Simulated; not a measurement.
# Si4Sc4Pt4, PBEsol with spin-orbit coupling: a self-consistent calculation at fixed positions

Program: an electronic-structure code (development build), plane waves with its own PAW datasets. The cell is a known structure type with other elements put in, at an estimated volume. It was generated, and needn't be a real material.

## Input

Lengths are in Å, energies in eV and positions fractional. Keys for the starting density, mixing and convergence are left out.

```yaml
crystal:
  lattice:
    - [6.541987, 0.0, 0.0]
    - [0.0, 3.878842, 0.0]
    - [0.0, 0.0, 7.497962]
  atoms:
    - { symbol: Si, position: [0.7573, 0.25, 0.6223] }
    - { symbol: Si, position: [0.7427, 0.75, 0.1223] }
    - { symbol: Si, position: [0.2573, 0.25, 0.8777] }
    - { symbol: Si, position: [0.2427, 0.75, 0.3777] }
    - { symbol: Sc, position: [0.0257, 0.25, 0.1779] }
    - { symbol: Sc, position: [0.4743, 0.75, 0.6779] }
    - { symbol: Sc, position: [0.5257, 0.25, 0.3221] }
    - { symbol: Sc, position: [0.9743, 0.75, 0.8221] }
    - { symbol: Pt, position: [0.1448, 0.25, 0.5631] }
    - { symbol: Pt, position: [0.3552, 0.75, 0.0631] }
    - { symbol: Pt, position: [0.6448, 0.25, 0.9369] }
    - { symbol: Pt, position: [0.8552, 0.75, 0.4369] }
kpoints:
  mp_grid: { grid: [3, 5, 3], shift: [0.5, 0.5, 0.5] }
magnetization:
  noncollinear: true
  spin_orbit: true
scf:
  occupations: { method: fermi_dirac }
hamiltonian:
  pseudopotentials: { kind: paw_fr }
  xc: pbesol
basis:
  ecutwfc: 420
```

## Result

- Free energy: -60617.1801 eV per cell, -5051.4317 eV per atom (its zero depends on the PAW datasets)
- Energy extrapolated to zero smearing: -60617.0501 eV per cell
- Valence electrons: 132
- k-points at the start of the run: 12
- Spin: spinor wavefunctions, with every site's spin moment under 0.01 μB

Electrons near each atom are the smooth valence density's integral over a sphere (radii in Å: Si 1.40, Sc 1.40, Pt 1.40). The spheres may overlap, only waves up to 11 Å⁻¹ are summed, and the values aren't ionic charges.

| Atom | Electrons |
|---|---|
| Si 1 | 3.82 |
| Si 2 | 3.82 |
| Si 3 | 3.82 |
| Si 4 | 3.82 |
| Sc 5 | 9.71 |
| Sc 6 | 9.71 |
| Sc 7 | 9.71 |
| Sc 8 | 9.71 |
| Pt 9 | 17.22 |
| Pt 10 | 17.22 |
| Pt 11 | 17.22 |
| Pt 12 | 17.22 |

Long-wave Fourier components of the smooth valence density, as its integral over the cell times exp(-iG·r), in electrons:

| h k l | d, Å | Re | Im |
|---|---|---|---|
| 1 0 1 | 4.929 | -18.7 | 0.00 |
| 1 0 -1 | 4.929 | -18.7 | 0.00 |
| 0 0 2 | 3.749 | 17.9 | 0.00 |
| 0 1 1 | 3.445 | -2.35 | 0.00 |
| 0 1 -1 | 3.445 | 2.35 | 0.00 |
| 2 0 0 | 3.271 | 8.84 | 0.00 |
| 1 0 2 | 3.253 | -24.3 | 0.00 |
| 1 0 -2 | 3.253 | 24.3 | 0.00 |
| 1 1 1 | 3.048 | 26.9 | 0.00 |
| 1 1 -1 | 3.048 | 26.9 | 0.00 |
| 1 -1 1 | 3.048 | -26.9 | 0.00 |
| 1 -1 -1 | 3.048 | -26.9 | 0.00 |
| 2 0 1 | 2.998 | 8.74 | 0.00 |
| 2 0 -1 | 2.998 | -8.74 | 0.00 |

This state isn't known to be the ground state.
